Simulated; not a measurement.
# In3Dy3Pd3, r2SCAN: a self-consistent calculation at fixed positions

Program: an electronic-structure code (development build), plane waves with its own PAW datasets. The cell is a known structure type with other elements put in, at an estimated volume. It was generated, and needn't be a real material.

## Input

Lengths are in Å, energies in eV and positions fractional. Keys for the starting density, mixing and convergence are left out.

```yaml
crystal:
  lattice:
    - [3.818413, 6.613682, 0.0]
    - [-3.818413, 6.613682, 0.0]
    - [0.0, 0.0, 3.878863]
  atoms:
    - { symbol: In, position: [0.245, 0.755, 0.0] }
    - { symbol: In, position: [0.755, 0.0, 0.0] }
    - { symbol: In, position: [0.0, 0.245, 0.0] }
    - { symbol: Dy, position: [0.585, 0.415, 0.5] }
    - { symbol: Dy, position: [0.415, 0.0, 0.5] }
    - { symbol: Dy, position: [0.0, 0.585, 0.5] }
    - { symbol: Pd, position: [0.3333, 0.3334, 0.0] }
    - { symbol: Pd, position: [0.6667, 0.6666, 0.0] }
    - { symbol: Pd, position: [0.0, 0.0, 0.5] }
kpoints:
  mp_grid: { grid: [3, 3, 5], shift: [0.0, 0.0, 0.0] }
magnetization:
  spin_polarized: false
scf:
  occupations: { method: fermi_dirac, width: 0.0983 }
hamiltonian:
  pseudopotentials: { kind: paw }
  xc: r2scan
basis:
  ecutwfc: 500
```

## Result

- Free energy: -69640.7441 eV per cell, -7737.8605 eV per atom (its zero depends on the PAW datasets)
- Energy extrapolated to zero smearing: -69640.2676 eV per cell
- Valence electrons: 153
- k-points at the start of the run: 23 (the crystal's symmetry wasn't imposed)
- Spin: not polarised

Electrons near each atom are the smooth valence density's integral over a sphere (radii in Å: In 1.40, Dy 1.40, Pd 1.40). The spheres may overlap, only waves up to 11 Å⁻¹ are summed, and the values aren't ionic charges.

| Atom | Electrons |
|---|---|
| In 1 | 11.61 |
| In 2 | 11.61 |
| In 3 | 11.61 |
| Dy 4 | 17.82 |
| Dy 5 | 17.82 |
| Dy 6 | 17.82 |
| Pd 7 | 17.37 |
| Pd 8 | 17.38 |
| Pd 9 | 17.54 |

Long-wave Fourier components of the smooth valence density, as its integral over the cell times exp(-iG·r), in electrons:

| h k l | d, Å | Re | Im |
|---|---|---|---|
| 0 1 0 | 6.614 | -0.69 | 0.00 |
| 1 0 0 | 6.614 | -0.68 | 0.00 |
| 1 1 0 | 6.614 | -0.68 | 0.00 |
| 0 0 1 | 3.879 | -2.71 | 0.00 |
| 1 -1 0 | 3.818 | 14.4 | -10.1 |
| 1 2 0 | 3.818 | 14.4 | -10.1 |
| 2 1 0 | 3.818 | 14.4 | 10.0 |
| 0 1 1 | 3.346 | -6.86 | 0.00 |
| 0 1 -1 | 3.346 | -6.86 | 0.00 |
| 1 0 1 | 3.346 | -6.84 | 0.00 |
| 1 0 -1 | 3.346 | -6.84 | 0.00 |
| 1 1 1 | 3.346 | -6.85 | 0.00 |
| 1 1 -1 | 3.346 | -6.85 | 0.00 |
| 0 2 0 | 3.307 | 18.2 | 0.00 |

This state isn't known to be the ground state.
